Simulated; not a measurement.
# LaBrF, a composed functional: a self-consistent calculation at fixed positions

Program: an electronic-structure code (development build), plane waves with its own PAW datasets. The system is an isolated atom, molecule or cluster in a periodic box.

## Input

Lengths are in Å, energies in eV and positions fractional. Keys for the starting density, mixing and convergence are left out.

```yaml
crystal:
  lattice:
    - [9.140625, 0.0, 0.0]
    - [0.0, 11.247898, 0.0]
    - [0.0, 0.0, 11.472436]
  atoms:
    - { symbol: La, position: [0.510244247, 0.514169854, 0.517401363] }
    - { symbol: Br, position: [0.410179075, 0.333332783, 0.326808813] }
    - { symbol: F, position: [0.589820925, 0.666667217, 0.673191187] }
kpoints:
  mp_grid: { grid: [1, 1, 1], shift: [0.0, 0.0, 0.0] }
magnetization:
  spin_polarized: true
scf:
  occupations: { method: gaussian, width: 0.01 }
hamiltonian:
  pseudopotentials: { kind: paw }
  xc: { exchange: rpbe, correlation: lda }
basis:
  ecutwfc: 420
```

## Result

- Free energy: -9976.2086 eV per cell, -3325.4029 eV per atom (its zero depends on the PAW datasets)
- Energy extrapolated to zero smearing: -9976.2086 eV per cell
- Valence electrons: 25
- k-points at the start of the run: 1
- Spin: collinear
- Total spin moment of the cell: about 1.0 μB

Electrons near each atom are the smooth valence density's integral over a sphere (radii in Å: La 1.40, Br 1.40, F 0.96). The spheres may overlap, only waves up to 11 Å⁻¹ are summed, and the values aren't ionic charges. The spin moments are the program's own, from other spheres that don't overlap.

| Atom | Electrons | Spin moment, μB |
|---|---|---|
| La 1 | 8.05 | 0.33 |
| Br 2 | 6.01 | 0.00 |
| F 3 | 6.60 | 0.00 |

Long-wave Fourier components of the smooth valence density, as its integral over the cell times exp(-iG·r), in electrons:

| h k l | d, Å | Re | Im |
|---|---|---|---|
| 0 0 1 | 11.472 | -15.9 | 1.34 |
| 0 1 0 | 11.248 | -16.4 | 1.11 |
| 1 0 0 | 9.141 | -20.6 | 0.86 |
| 0 1 1 | 8.032 | 1.09 | -2.11 |
| 0 1 -1 | 8.032 | 22.5 | 0.26 |
| 1 0 1 | 7.149 | 7.08 | -2.20 |
| 1 0 -1 | 7.149 | 19.8 | 0.79 |
| 1 1 0 | 7.094 | 7.65 | -2.03 |
| 1 -1 0 | 7.094 | 20.1 | 0.60 |
| 1 1 1 | 6.033 | 4.20 | 2.26 |
| 1 1 -1 | 6.033 | -18.9 | 0.89 |
| 1 -1 1 | 6.033 | -18.3 | 1.31 |
| 1 -1 -1 | 6.033 | -7.60 | -2.07 |
| 0 0 2 | 5.736 | 0.34 | -2.56 |

This state isn't known to be the ground state.
